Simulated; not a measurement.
# Cr2Mo2F10, BLYP +U: a self-consistent calculation at fixed positions

Program: an electronic-structure code (development build), plane waves with its own PAW datasets. The cell is a known structure type with other elements put in, then strained and with its atoms displaced. It was generated, and needn't be a real material.

## Input

Lengths are in Å, energies in eV and positions fractional. Keys for the starting density, mixing and convergence are left out.

```yaml
crystal:
  lattice:
    - [4.582438, 3.268115, -0.038644]
    - [4.570212, -3.250904, -0.003469]
    - [3.310925, 0.043428, -6.913613]
  atoms:
    - { symbol: Cr, position: [0.017313, 0.021722, 0.981156], spin: 3.0 }
    - { symbol: Cr, position: [0.990419, 0.036141, 0.487918], spin: 3.0 }
    - { symbol: Mo, position: [0.483783, 0.467237, 0.777788], spin: -2.0 }
    - { symbol: Mo, position: [0.532348, 0.484732, 0.241856], spin: -2.0 }
    - { symbol: F, position: [0.90956, 0.111194, 0.791738] }
    - { symbol: F, position: [0.11862, 0.938309, 0.232245] }
    - { symbol: F, position: [0.734857, 0.308415, 0.03268] }
    - { symbol: F, position: [0.73758, 0.22179, 0.453263] }
    - { symbol: F, position: [0.270099, 0.687787, 0.975601] }
    - { symbol: F, position: [0.30954, 0.733618, 0.527349] }
    - { symbol: F, position: [0.300368, 0.232222, 0.873657] }
    - { symbol: F, position: [0.781889, 0.703703, 0.598299] }
    - { symbol: F, position: [0.687178, 0.777831, 0.11917] }
    - { symbol: F, position: [0.205156, 0.297221, 0.379781] }
kpoints:
  mp_grid: { grid: [4, 4, 3], shift: [0.5, 0.0, 0.0] }
magnetization:
  spin_polarized: true
scf:
  occupations: { method: fermi_dirac }
  lower_state_search: "off"
hamiltonian:
  pseudopotentials: { kind: paw }
  xc: blyp
  hubbard:
    projectors: all-electron-ortho-atomic
    sites:
      - { species: Cr, l: d, u_eff: 1.06 }
      - { species: Mo, l: d, u_eff: 1.52 }
basis:
  ecutwfc: 420
```

## Result

- Free energy: -24810.3558 eV per cell, -1772.1683 eV per atom (its zero depends on the PAW datasets)
- Energy extrapolated to zero smearing: -24810.2485 eV per cell
- Valence electrons: 126
- k-points at the start of the run: 24
- Spin: collinear
- Total spin moment of the cell: about 0.3 μB

Electrons near each atom are the smooth valence density's integral over a sphere (radii in Å: Cr 1.40, Mo 1.40, F 0.96). The spheres may overlap, only waves up to 11 Å⁻¹ are summed, and the values aren't ionic charges. The spin moments are the program's own, from other spheres that don't overlap.

| Atom | Electrons | Spin moment, μB |
|---|---|---|
| Cr 1 | 14.60 | 2.36 |
| Cr 2 | 14.97 | 2.10 |
| Mo 3 | 12.90 | -1.36 |
| Mo 4 | 12.55 | -1.58 |
| F 5 | 6.87 | 0.05 |
| F 6 | 6.72 | 0.02 |
| F 7 | 6.81 | -0.04 |
| F 8 | 7.04 | 0.04 |
| F 9 | 6.75 | -0.03 |
| F 10 | 6.69 | -0.01 |
| F 11 | 6.90 | -0.09 |
| F 12 | 6.67 | -0.03 |
| F 13 | 6.75 | -0.07 |
| F 14 | 6.72 | -0.02 |

Long-wave Fourier components of the smooth valence density, as its integral over the cell times exp(-iG·r), in electrons:

| h k l | d, Å | Re | Im |
|---|---|---|---|
| 0 0 1 | 6.898 | 4.48 | -1.50 |
| 0 1 0 | 5.115 | 6.27 | -8.94 |
| 1 0 0 | 5.108 | 6.47 | -0.03 |
| 1 0 1 | 4.794 | -3.41 | -1.94 |
| 0 1 1 | 4.747 | 2.39 | -1.79 |
| 1 1 1 | 4.505 | -1.23 | -0.86 |
| 1 1 0 | 4.118 | 51.2 | -6.29 |
| 0 1 -1 | 3.673 | -4.00 | -0.02 |
| 1 0 -1 | 3.647 | -5.15 | -2.58 |
| 1 1 2 | 3.500 | 4.69 | 4.38 |
| 0 0 2 | 3.449 | 16.0 | 8.54 |
| 1 0 2 | 3.320 | 42.5 | 5.95 |
| 0 1 2 | 3.287 | 48.3 | 6.14 |
| 1 -1 0 | 3.259 | 38.4 | 4.60 |

This state isn't known to be the ground state.
